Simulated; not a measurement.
# Ca2O6NaOs, r2SCAN: a self-consistent calculation at fixed positions

Program: an electronic-structure code (development build), plane waves with its own PAW datasets. The cell is a known structure type with other elements put in, then strained and with its atoms displaced. It was generated, and needn't be a real material.

## Input

Lengths are in Å, energies in eV and positions fractional. Keys for the starting density, mixing and convergence are left out.

```yaml
crystal:
  lattice:
    - [0.018006, 4.02326, 4.037148]
    - [4.032578, -0.011881, 4.067035]
    - [4.007479, 4.028048, 0.013218]
  atoms:
    - { symbol: Ca, position: [0.27976, 0.239977, 0.231236] }
    - { symbol: Ca, position: [0.746365, 0.738238, 0.76736] }
    - { symbol: O, position: [0.765956, 0.213216, 0.248038] }
    - { symbol: O, position: [0.213266, 0.788158, 0.21753] }
    - { symbol: O, position: [0.227936, 0.761464, 0.768712] }
    - { symbol: O, position: [0.784318, 0.219119, 0.768578] }
    - { symbol: O, position: [0.226617, 0.218058, 0.791338] }
    - { symbol: O, position: [0.787618, 0.737087, 0.235474] }
    - { symbol: Na, position: [0.520038, 0.455598, 0.511209] }
    - { symbol: Os, position: [0.992071, 0.006763, 0.007158] }
kpoints:
  mp_grid: { grid: [4, 4, 4], shift: [0.5, 0.0, 0.0] }
magnetization:
  spin_polarized: false
scf:
  occupations: { method: fermi_dirac }
  lower_state_search: "off"
hamiltonian:
  pseudopotentials: { kind: paw }
  xc: r2scan
basis:
  ecutwfc: 500
```

## Result

- Free energy: -19944.4613 eV per cell, -1994.4461 eV per atom (its zero depends on the PAW datasets)
- Energy extrapolated to zero smearing: -19944.3848 eV per cell
- Valence electrons: 81
- k-points at the start of the run: 32
- Spin: not polarised

Electrons near each atom are the smooth valence density's integral over a sphere (radii in Å: Ca 1.40, O 0.95, Na 1.40, Os 1.40). The spheres may overlap, only waves up to 11 Å⁻¹ are summed, and the values aren't ionic charges.

| Atom | Electrons |
|---|---|
| Ca 1 | 8.22 |
| Ca 2 | 8.21 |
| O 3 | 5.82 |
| O 4 | 5.85 |
| O 5 | 5.69 |
| O 6 | 5.80 |
| O 7 | 5.80 |
| O 8 | 5.70 |
| Na 9 | 8.91 |
| Os 10 | 16.88 |

Long-wave Fourier components of the smooth valence density, as its integral over the cell times exp(-iG·r), in electrons:

| h k l | d, Å | Re | Im |
|---|---|---|---|
| 0 1 0 | 4.678 | 9.03 | -2.36 |
| 1 1 1 | 4.660 | 7.83 | -0.83 |
| 0 0 1 | 4.640 | 10.2 | -0.07 |
| 1 0 0 | 4.632 | 8.45 | 1.63 |
| 1 1 0 | 4.045 | 15.6 | 1.30 |
| 1 0 1 | 4.032 | 16.1 | -2.53 |
| 0 1 1 | 4.011 | 15.3 | 0.11 |
| 1 2 1 | 2.864 | 16.8 | -0.08 |
| 0 1 -1 | 2.861 | 17.3 | 2.73 |
| 2 1 1 | 2.850 | 17.6 | -0.58 |
| 1 -1 0 | 2.846 | 16.9 | -4.74 |
| 1 1 2 | 2.841 | 17.1 | -1.83 |
| 1 0 -1 | 2.833 | 17.0 | -1.74 |
| 1 2 0 | 2.447 | 3.21 | -3.13 |

This state isn't known to be the ground state.
